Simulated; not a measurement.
# La2GeMgO6, r2SCAN: a self-consistent calculation at fixed positions

Program: an electronic-structure code (development build), plane waves with its own PAW datasets. The cell is a slab in vacuum. It was generated, and needn't be a real material.

## Input

Lengths are in Å, energies in eV and positions fractional. Keys for the starting density, mixing and convergence are left out.

```yaml
crystal:
  lattice:
    - [5.596603, 0.0, 0.0]
    - [2.760268, -4.854025, 0.0]
    - [0.0, 0.0, 20.68482947]
  atoms:
    - { symbol: La, position: [0.869712, 0.884818, 0.46571429] }
    - { symbol: Ge, position: [0.480012, 0.569117, 0.41092918] }
    - { symbol: Mg, position: [0.203975, 0.193056, 0.52030518] }
    - { symbol: O, position: [0.38806, 0.832261, 0.47580437] }
    - { symbol: O, position: [0.973619, 0.090067, 0.57733372] }
    - { symbol: O, position: [0.8861, 0.362064, 0.44747323] }
    - { symbol: O, position: [0.401708, 0.348645, 0.45343965] }
    - { symbol: O, position: [0.520031, 0.086057, 0.58907082] }
    - { symbol: O, position: [0.004049, 0.632872, 0.56341972] }
    - { symbol: La, position: [0.533463, 0.542345, 0.57575093] }
kpoints:
  mp_grid: { grid: [4, 4, 1], shift: [0.0, 0.5, 0.0] }
magnetization:
  spin_polarized: false
scf:
  occupations: { method: fermi_dirac }
  lower_state_search: "off"
hamiltonian:
  pseudopotentials: { kind: paw }
  xc: r2scan
efield:
  axis: 3
  dipole_correction: true
  amplitude: 0.075
basis:
  ecutwfc: 500
```

## Result

- Free energy: -22175.0508 eV per cell, -2217.5051 eV per atom (its zero depends on the PAW datasets)
- Energy extrapolated to zero smearing: -22174.9282 eV per cell
- Valence electrons: 82
- k-points at the start of the run: 8
- Spin: not polarised

Electrons near each atom are the smooth valence density's integral over a sphere (radii in Å: La 1.40, Ge 1.40, Mg 1.40, O 0.95). The spheres may overlap, only waves up to 11 Å⁻¹ are summed, and the values aren't ionic charges.

| Atom | Electrons |
|---|---|
| La 1 | 8.06 |
| Ge 2 | 13.73 |
| Mg 3 | 9.57 |
| O 4 | 5.76 |
| O 5 | 5.50 |
| O 6 | 5.59 |
| O 7 | 5.76 |
| O 8 | 5.44 |
| O 9 | 5.50 |
| La 10 | 7.99 |

Long-wave Fourier components of the smooth valence density, as its integral over the cell times exp(-iG·r), in electrons:

| h k l | d, Å | Re | Im |
|---|---|---|---|
| 0 0 1 | 20.685 | -74.7 | 0.23 |
| 0 0 2 | 10.342 | 55.1 | -0.07 |
| 0 0 3 | 6.895 | -29.4 | -0.77 |
| 0 0 4 | 5.171 | 4.95 | 2.32 |
| 1 0 0 | 4.865 | -10.2 | -4.78 |
| 0 1 0 | 4.854 | -7.48 | -2.30 |
| 1 1 0 | 4.832 | 8.93 | -4.91 |
| 1 0 1 | 4.736 | 7.47 | 9.89 |
| 1 0 -1 | 4.736 | 8.41 | 0.09 |
| 0 1 1 | 4.726 | 9.04 | 9.53 |
| 0 1 -1 | 4.726 | 2.78 | -4.51 |
| 1 1 1 | 4.705 | -8.87 | -1.01 |
| 1 1 -1 | 4.705 | -4.81 | 10.3 |
| 1 0 2 | 4.402 | -1.79 | -14.1 |

This state isn't known to be the ground state.
